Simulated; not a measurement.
# Zn6Ge3La2, PBE: a self-consistent calculation at fixed positions

Program: an electronic-structure code (development build), plane waves with its own PAW datasets. The cell is disordered. It was generated, and needn't be a real material.

## Input

Lengths are in Å, energies in eV and positions fractional. Keys for the starting density, mixing and convergence are left out.

```yaml
crystal:
  lattice:
    - [6.1772, -0.242765, -0.546801]
    - [0.265738, 5.529047, 1.584256]
    - [0.407438, 0.632727, 6.97059]
  atoms:
    - { symbol: Zn, position: [0.625706, 0.396864, 0.017091] }
    - { symbol: Zn, position: [0.095379, 0.984005, 0.782874] }
    - { symbol: Zn, position: [0.933272, 0.616471, 0.118902] }
    - { symbol: Ge, position: [0.765055, 0.106367, 0.359157] }
    - { symbol: Ge, position: [0.366543, 0.668473, 0.096189] }
    - { symbol: Ge, position: [0.020608, 0.048859, 0.112597] }
    - { symbol: La, position: [0.586569, 0.08321, 0.761613] }
    - { symbol: La, position: [0.193279, 0.535265, 0.515833] }
    - { symbol: Zn, position: [0.35605, 0.155364, 0.333452] }
    - { symbol: Zn, position: [0.670978, 0.593521, 0.399914] }
    - { symbol: Zn, position: [0.828869, 0.67295, 0.711319] }
kpoints:
  mp_grid: { grid: [3, 4, 3], shift: [0.5, 0.0, 0.5] }
magnetization:
  spin_polarized: false
scf:
  occupations: { method: fermi_dirac, width: 0.0187 }
  lower_state_search: "off"
hamiltonian:
  pseudopotentials: { kind: paw }
  xc: pbe
basis:
  ecutwfc: 420
```

## Result

- Free energy: -45299.3152 eV per cell, -4118.1196 eV per atom (its zero depends on the PAW datasets)
- Energy extrapolated to zero smearing: -45299.3108 eV per cell
- Valence electrons: 136
- k-points at the start of the run: 19
- Spin: not polarised

Electrons near each atom are the smooth valence density's integral over a sphere (radii in Å: Zn 1.40, Ge 1.40, La 1.40). The spheres may overlap, only waves up to 11 Å⁻¹ are summed, and the values aren't ionic charges.

| Atom | Electrons |
|---|---|
| Zn 1 | 11.47 |
| Zn 2 | 11.29 |
| Zn 3 | 11.37 |
| Ge 4 | 12.93 |
| Ge 5 | 12.96 |
| Ge 6 | 12.90 |
| La 7 | 8.31 |
| La 8 | 8.26 |
| Zn 9 | 11.19 |
| Zn 10 | 11.27 |
| Zn 11 | 11.35 |

Long-wave Fourier components of the smooth valence density, as its integral over the cell times exp(-iG·r), in electrons:

| h k l | d, Å | Re | Im |
|---|---|---|---|
| 0 0 1 | 6.530 | 8.38 | -19.2 |
| 1 0 0 | 6.203 | 5.50 | 14.6 |
| 0 1 0 | 5.365 | 0.90 | 5.42 |
| 0 1 1 | 5.165 | -9.61 | 11.3 |
| 1 0 -1 | 4.565 | 7.17 | -11.6 |
| 1 0 1 | 4.432 | 5.16 | 0.58 |
| 1 -1 0 | 4.066 | 13.7 | -19.4 |
| 1 1 0 | 4.050 | 13.7 | 0.20 |
| 1 -1 -1 | 4.023 | -7.96 | -8.45 |
| 1 1 1 | 3.917 | 21.9 | -17.2 |
| 0 1 -1 | 3.560 | 5.84 | 0.68 |
| 0 1 2 | 3.388 | -5.40 | 15.2 |
| 0 0 2 | 3.265 | -5.07 | -4.89 |
| 1 1 -1 | 3.106 | 23.1 | 0.18 |

This state isn't known to be the ground state.
